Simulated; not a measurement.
# C4La2B4, r2SCAN: a self-consistent calculation at fixed positions

Program: an electronic-structure code (development build), plane waves with its own PAW datasets. The cell is strained, with displaced atoms. It was generated, and needn't be a real material.

## Input

Lengths are in Å, energies in eV and positions fractional. Keys for the starting density, mixing and convergence are left out.

```yaml
crystal:
  lattice:
    - [3.915616, -0.013669, -0.050547]
    - [-0.013669, 3.806715, 0.091519]
    - [-0.104799, 0.189745, 7.76516]
  atoms:
    - { symbol: C, position: [0.182712, 0.508645, 0.246604] }
    - { symbol: C, position: [0.50877, 0.81009, 0.749641] }
    - { symbol: C, position: [0.827326, 0.490676, 0.251703] }
    - { symbol: C, position: [0.487832, 0.173761, 0.750748] }
    - { symbol: La, position: [0.977153, 0.009627, 0.993056] }
    - { symbol: La, position: [0.021194, 0.009306, 0.510657] }
    - { symbol: B, position: [0.478458, 0.232012, 0.2496] }
    - { symbol: B, position: [0.215686, 0.49405, 0.74063] }
    - { symbol: B, position: [0.481214, 0.747744, 0.24921] }
    - { symbol: B, position: [0.790722, 0.484176, 0.747196] }
kpoints:
  mp_grid: { grid: [5, 5, 3], shift: [0.0, 0.0, 0.5] }
magnetization:
  spin_polarized: false
scf:
  occupations: { method: methfessel_paxton, width: 0.0364 }
  lower_state_search: "off"
hamiltonian:
  pseudopotentials: { kind: paw }
  xc: r2scan
basis:
  ecutwfc: 500
```

## Result

- Free energy: -14164.9710 eV per cell, -1416.4971 eV per atom (its zero depends on the PAW datasets)
- Energy extrapolated to zero smearing: -14164.9711 eV per cell
- Valence electrons: 50
- k-points at the start of the run: 38
- Spin: not polarised

Electrons near each atom are the smooth valence density's integral over a sphere (radii in Å: C 1.06, La 1.40, B 1.15). The spheres may overlap, only waves up to 11 Å⁻¹ are summed, and the values aren't ionic charges.

| Atom | Electrons |
|---|---|
| C 1 | 4.63 |
| C 2 | 4.41 |
| C 3 | 4.36 |
| C 4 | 4.46 |
| La 5 | 8.31 |
| La 6 | 8.33 |
| B 7 | 3.42 |
| B 8 | 3.55 |
| B 9 | 3.57 |
| B 10 | 3.48 |

Long-wave Fourier components of the smooth valence density, as the integral over the cell of the density times exp(-iG·r), in electrons:

| h k l | d, Å | Re | Im |
|---|---|---|---|
| 0 0 1 | 7.756 | -0.13 | 1.04 |
| 1 0 0 | 3.914 | 5.39 | -0.59 |
| 0 0 2 | 3.878 | -7.77 | -0.65 |
| 0 1 0 | 3.803 | 4.31 | -0.82 |
| 1 0 -1 | 3.532 | 0.38 | 4.31 |
| 0 1 1 | 3.482 | 0.29 | 4.40 |
| 1 0 1 | 3.458 | -0.48 | -1.51 |
| 0 1 -1 | 3.351 | -0.06 | -4.32 |
| 1 0 -2 | 2.792 | 11.6 | 0.72 |
| 0 1 2 | 2.784 | 11.9 | -0.25 |
| 1 -1 0 | 2.736 | 2.03 | 0.63 |
| 1 0 2 | 2.720 | 10.3 | 0.28 |
| 1 1 0 | 2.720 | 2.02 | -0.50 |
| 0 1 -2 | 2.652 | 10.8 | -0.37 |

This state isn't known to be the ground state.
